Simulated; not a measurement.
# Ag5Sc, a composed functional: a self-consistent calculation at fixed positions

Program: an electronic-structure code (development build), plane waves with its own PAW datasets. The cell is a known structure type with other elements put in, at an estimated volume, with no exact symmetry. It was generated, and needn't be a real material.

## Input

Lengths are in Å, energies in eV and positions fractional. Keys for the starting density, mixing and convergence are left out.

```yaml
crystal:
  lattice:
    - [2.70146889, 4.64194018, 0.04974592]
    - [-2.69164118, 4.63626616, 0.04585705]
    - [0.00310333, 0.04404602, 4.19864243]
  atoms:
    - { symbol: Ag, position: [0.334075, 0.338416, 0.016272] }
    - { symbol: Ag, position: [0.661355, 0.683451, 0.022731] }
    - { symbol: Ag, position: [0.522626, 0.508409, 0.526174] }
    - { symbol: Ag, position: [0.478658, 0.985579, 0.412388] }
    - { symbol: Ag, position: [0.021857, 0.48841, 0.521848] }
    - { symbol: Sc, position: [0.05852, 0.961279, 0.982015] }
kpoints:
  mp_grid: { grid: [4, 4, 4], shift: [0.5, 0.0, 0.0] }
magnetization:
  spin_polarized: false
scf:
  occupations: { method: methfessel_paxton, width: 0.0912 }
  lower_state_search: "off"
hamiltonian:
  pseudopotentials: { kind: paw }
  xc: { exchange: r2scan, correlation: pbe }
basis:
  ecutwfc: 500
```

## Result

- Free energy: -40155.2288 eV per cell, -6692.5381 eV per atom (its zero depends on the PAW datasets)
- Energy extrapolated to zero smearing: -40155.2297 eV per cell
- Valence electrons: 106
- k-points at the start of the run: 32
- Spin: not polarised

Electrons near each atom are the smooth valence density's integral over a sphere (radii in Å: Ag 1.40, Sc 1.40). The spheres may overlap, only waves up to 11 Å⁻¹ are summed, and the values aren't ionic charges.

| Atom | Electrons |
|---|---|
| Ag 1 | 18.51 |
| Ag 2 | 18.68 |
| Ag 3 | 18.46 |
| Ag 4 | 18.78 |
| Ag 5 | 18.41 |
| Sc 6 | 9.27 |

Long-wave Fourier components of the smooth valence density, as its integral over the cell times exp(-iG·r), in electrons:

| h k l | d, Å | Re | Im |
|---|---|---|---|
| 1 0 0 | 4.667 | -24.4 | -5.32 |
| 0 1 0 | 4.658 | -22.6 | 4.16 |
| 1 1 0 | 4.638 | -23.8 | -5.74 |
| 0 0 1 | 4.198 | -5.05 | -6.24 |
| 1 1 1 | 3.145 | 2.64 | 13.5 |
| 1 0 1 | 3.139 | 3.26 | 7.61 |
| 0 1 1 | 3.133 | 9.81 | -6.98 |
| 0 1 -1 | 3.104 | 7.72 | 10.1 |
| 1 0 -1 | 3.103 | 3.81 | -9.81 |
| 1 1 -1 | 3.081 | 5.56 | -5.16 |
| 1 -1 0 | 2.696 | 16.2 | -0.42 |
| 2 1 0 | 2.685 | 16.5 | 6.63 |
| 1 2 0 | 2.680 | 17.7 | -2.82 |
| 2 0 0 | 2.333 | 23.3 | -6.45 |

This state isn't known to be the ground state.
